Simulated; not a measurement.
# Tm2Cl4, LDA: a self-consistent calculation at fixed positions

Program: an electronic-structure code (development build), plane waves with its own PAW datasets. The cell is a known structure type with other elements put in, at an estimated volume. It was generated, and needn't be a real material.

## Input

Lengths are in Å, energies in eV and positions fractional. Keys for the starting density, mixing and convergence are left out.

```yaml
crystal:
  lattice:
    - [3.23711834, 3.23711834, 0.0]
    - [-3.23711834, 3.23711834, 0.0]
    - [0.0, 0.0, 6.47423669]
  atoms:
    - { symbol: Tm, position: [0.0, 0.0, 0.0], spin: 1.0 }
    - { symbol: Tm, position: [0.5, 0.5, 0.5], spin: 1.0 }
    - { symbol: Cl, position: [0.5, 0.0, 0.25] }
    - { symbol: Cl, position: [0.0, 0.5, 0.75] }
    - { symbol: Cl, position: [0.5, 0.0, 0.75] }
    - { symbol: Cl, position: [0.0, 0.5, 0.25] }
kpoints:
  mp_grid: { grid: [4, 4, 3], shift: [0.5, 0.5, 0.5] }
magnetization:
  spin_polarized: true
scf:
  occupations: { method: fermi_dirac }
hamiltonian:
  pseudopotentials: { kind: paw }
  xc: lda
basis:
  ecutwfc: 420
```

## Result

- Free energy: -29554.6006 eV per cell, -4925.7668 eV per atom (its zero depends on the PAW datasets)
- Energy extrapolated to zero smearing: -29554.3289 eV per cell
- Valence electrons: 74
- k-points at the start of the run: 6
- Spin: collinear
- Total spin moment of the cell: about 2.0 μB

Electrons near each atom are the smooth valence density's integral over a sphere (radii in Å: Tm 1.40, Cl 1.28). The spheres may overlap, only waves up to 11 Å⁻¹ are summed, and the values aren't ionic charges. The spin moments are the program's own, from other spheres that don't overlap.

| Atom | Electrons | Spin moment, μB |
|---|---|---|
| Tm 1 | 20.88 | 1.02 |
| Tm 2 | 20.88 | 1.02 |
| Cl 3 | 6.28 | 0.00 |
| Cl 4 | 6.28 | 0.00 |
| Cl 5 | 6.28 | 0.00 |
| Cl 6 | 6.28 | 0.00 |

Long-wave Fourier components of the smooth valence density, as the integral over the cell of the density times exp(-iG·r), in electrons:

| h k l | d, Å | Re | Im |
|---|---|---|---|
| 0 1 1 | 3.738 | 35.3 | 0.00 |
| 0 1 -1 | 3.738 | 35.3 | 0.00 |
| 1 0 1 | 3.738 | 35.3 | 0.00 |
| 1 0 -1 | 3.738 | 35.3 | 0.00 |
| 0 0 2 | 3.237 | 17.5 | 0.00 |
| 1 -1 0 | 3.237 | 17.5 | 0.00 |
| 1 1 0 | 3.237 | 17.5 | 0.00 |
| 1 -1 2 | 2.289 | 34.9 | 0.00 |
| 1 -1 -2 | 2.289 | 34.9 | 0.00 |
| 1 1 2 | 2.289 | 34.9 | 0.00 |
| 1 1 -2 | 2.289 | 34.9 | 0.00 |
| 2 0 0 | 2.289 | 34.9 | 0.00 |
| 0 2 0 | 2.289 | 34.9 | 0.00 |
| 0 1 3 | 1.952 | 22.9 | 0.00 |

This state isn't known to be the ground state. An open f shell has many self-consistent states, and a run often ends in a higher one.
